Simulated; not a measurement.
# Zr4Sn8, r2SCAN with spin-orbit coupling: a self-consistent calculation at fixed positions

Program: an electronic-structure code (development build), plane waves with its own PAW datasets. The cell is a known structure type with other elements put in, at an estimated volume. It was generated, and needn't be a real material.

## Input

Lengths are in Å, energies in eV and positions fractional. Keys for the starting density, mixing and convergence are left out.

```yaml
crystal:
  lattice:
    - [0.0, 4.244299, 0.0]
    - [4.244299, 0.0, 0.0]
    - [2.122149, 2.122149, -15.560924]
  atoms:
    - { symbol: Zr, position: [0.4516, 0.2016, 0.5968] }
    - { symbol: Zr, position: [0.2016, 0.4516, 0.0968] }
    - { symbol: Zr, position: [0.5484, 0.7984, 0.4032] }
    - { symbol: Zr, position: [0.7984, 0.5484, 0.9032] }
    - { symbol: Sn, position: [0.2832, 0.0332, 0.9336] }
    - { symbol: Sn, position: [0.0332, 0.2832, 0.4336] }
    - { symbol: Sn, position: [0.7168, 0.9668, 0.0664] }
    - { symbol: Sn, position: [0.9668, 0.7168, 0.5664] }
    - { symbol: Sn, position: [0.625, 0.375, 0.25] }
    - { symbol: Sn, position: [0.375, 0.625, 0.75] }
    - { symbol: Sn, position: [0.875, 0.125, 0.75] }
    - { symbol: Sn, position: [0.125, 0.875, 0.25] }
kpoints:
  mp_grid: { grid: [4, 4, 2], shift: [0.5, 0.5, 0.5] }
magnetization:
  noncollinear: true
  spin_orbit: true
scf:
  occupations: { method: fermi_dirac }
hamiltonian:
  pseudopotentials: { kind: paw_fr }
  xc: r2scan
basis:
  ecutwfc: 500
```

## Result

- Free energy: -64992.3102 eV per cell, -5416.0258 eV per atom (its zero depends on the PAW datasets)
- Energy extrapolated to zero smearing: -64992.2480 eV per cell
- Valence electrons: 160
- k-points at the start of the run: 10
- Spin: spinor wavefunctions, with every site's spin moment under 0.01 μB

Electrons near each atom are the smooth valence density's integral over a sphere (radii in Å: Zr 1.40, Sn 1.40). The spheres may overlap, only waves up to 11 Å⁻¹ are summed, and the values aren't ionic charges.

| Atom | Electrons |
|---|---|
| Zr 1 | 9.93 |
| Zr 2 | 9.93 |
| Zr 3 | 9.93 |
| Zr 4 | 9.93 |
| Sn 5 | 12.38 |
| Sn 6 | 12.38 |
| Sn 7 | 12.38 |
| Sn 8 | 12.38 |
| Sn 9 | 12.31 |
| Sn 10 | 12.31 |
| Sn 11 | 12.32 |
| Sn 12 | 12.32 |

Long-wave Fourier components of the smooth valence density, as the integral over the cell of the density times exp(-iG·r), in electrons:

| h k l | d, Å | Re | Im |
|---|---|---|---|
| 0 0 2 | 7.780 | -2.01 | 0.00 |
| 0 1 0 | 4.205 | 5.35 | 0.00 |
| 0 1 1 | 4.205 | 5.35 | 0.00 |
| 1 0 0 | 4.205 | 5.35 | 0.00 |
| 1 0 1 | 4.205 | -5.35 | 0.00 |
| 0 1 2 | 3.928 | 6.23 | 0.00 |
| 0 1 -1 | 3.928 | 6.23 | 0.00 |
| 1 0 2 | 3.928 | 6.23 | 0.00 |
| 1 0 -1 | 3.928 | -6.23 | 0.00 |
| 0 0 4 | 3.890 | 12.5 | 0.00 |
| 0 1 3 | 3.507 | 6.45 | 0.00 |
| 0 1 -2 | 3.507 | 6.45 | 0.00 |
| 1 0 3 | 3.507 | -6.45 | 0.00 |
| 1 0 -2 | 3.507 | 6.45 | 0.00 |

This state isn't known to be the ground state.
